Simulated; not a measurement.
# Bi2Ni3S2, LC-ωPBE: a self-consistent calculation at fixed positions

Program: an electronic-structure code (development build), plane waves with its own PAW datasets. The cell is a known structure type with other elements put in, at an estimated volume. It was generated, and needn't be a real material.

## Input

Lengths are in Å, energies in eV and positions fractional. Keys for the starting density, mixing and convergence are left out.

```yaml
crystal:
  lattice:
    - [2.793447, -1.612795, -4.561675]
    - [0.0, 3.2256, -4.561675]
    - [2.793447, 1.612795, 4.561675]
  atoms:
    - { symbol: Bi, position: [0.0, 0.0, 0.0] }
    - { symbol: Bi, position: [0.5, 0.5, 0.5] }
    - { symbol: Ni, position: [0.5, 0.0, 0.5] }
    - { symbol: Ni, position: [0.0, 0.5, 0.5] }
    - { symbol: Ni, position: [0.0, 0.0, 0.5] }
    - { symbol: S, position: [0.285, 0.285, 0.855] }
    - { symbol: S, position: [0.715, 0.715, 0.145] }
kpoints:
  mp_grid: { grid: [2, 2, 2], shift: [0, 0, 0] }
magnetization:
  spin_polarized: false
scf:
  occupations: { method: cold, width: 0.1527 }
hamiltonian:
  pseudopotentials: { kind: paw }
  xc: lc_wpbe
basis:
  ecutwfc: 420
```

## Result

The hybrid ran on the mesh above. Its free energy and density were then corrected to a 4×4×4 mesh, by adding the change that a PBE run showed between the two meshes.

- Free energy: -44097.4396 eV per cell, -6299.6342 eV per atom (its zero depends on the PAW datasets)
- Valence electrons: 96
- k-points at the start of the run: 4
- Spin: not polarised

Electrons near each atom are the smooth valence density's integral over a sphere (radii in Å: Bi 1.40, Ni 1.38, S 1.32). The spheres may overlap, only waves up to 11 Å⁻¹ are summed, and the values aren't ionic charges.

| Atom | Electrons |
|---|---|
| Bi 1 | 12.63 |
| Bi 2 | 12.68 |
| Ni 3 | 17.82 |
| Ni 4 | 17.82 |
| Ni 5 | 17.82 |
| S 6 | 5.40 |
| S 7 | 5.40 |

Long-wave Fourier components of the smooth valence density, as its integral over the cell times exp(-iG·r), in electrons:

| h k l | d, Å | Re | Im |
|---|---|---|---|
| 0 0 1 | 4.562 | -42.4 | 0.00 |
| 1 0 0 | 4.562 | 14.0 | 0.00 |
| 1 1 -1 | 4.562 | 14.0 | 0.00 |
| 0 1 0 | 4.562 | 14.0 | 0.00 |
| 1 1 0 | 3.950 | -2.04 | 0.00 |
| 0 1 -1 | 3.950 | -2.04 | 0.00 |
| 1 0 -1 | 3.950 | -2.04 | 0.00 |
| 0 1 1 | 2.793 | 4.09 | 0.00 |
| 1 0 1 | 2.793 | 4.09 | 0.00 |
| 1 1 -2 | 2.793 | 4.09 | 0.00 |
| 1 -1 0 | 2.793 | 5.71 | 0.00 |
| 2 1 -1 | 2.793 | 5.71 | 0.00 |
| 1 2 -1 | 2.793 | 5.71 | 0.00 |
| 0 1 -2 | 2.382 | 8.94 | 0.00 |

This state isn't known to be the ground state.
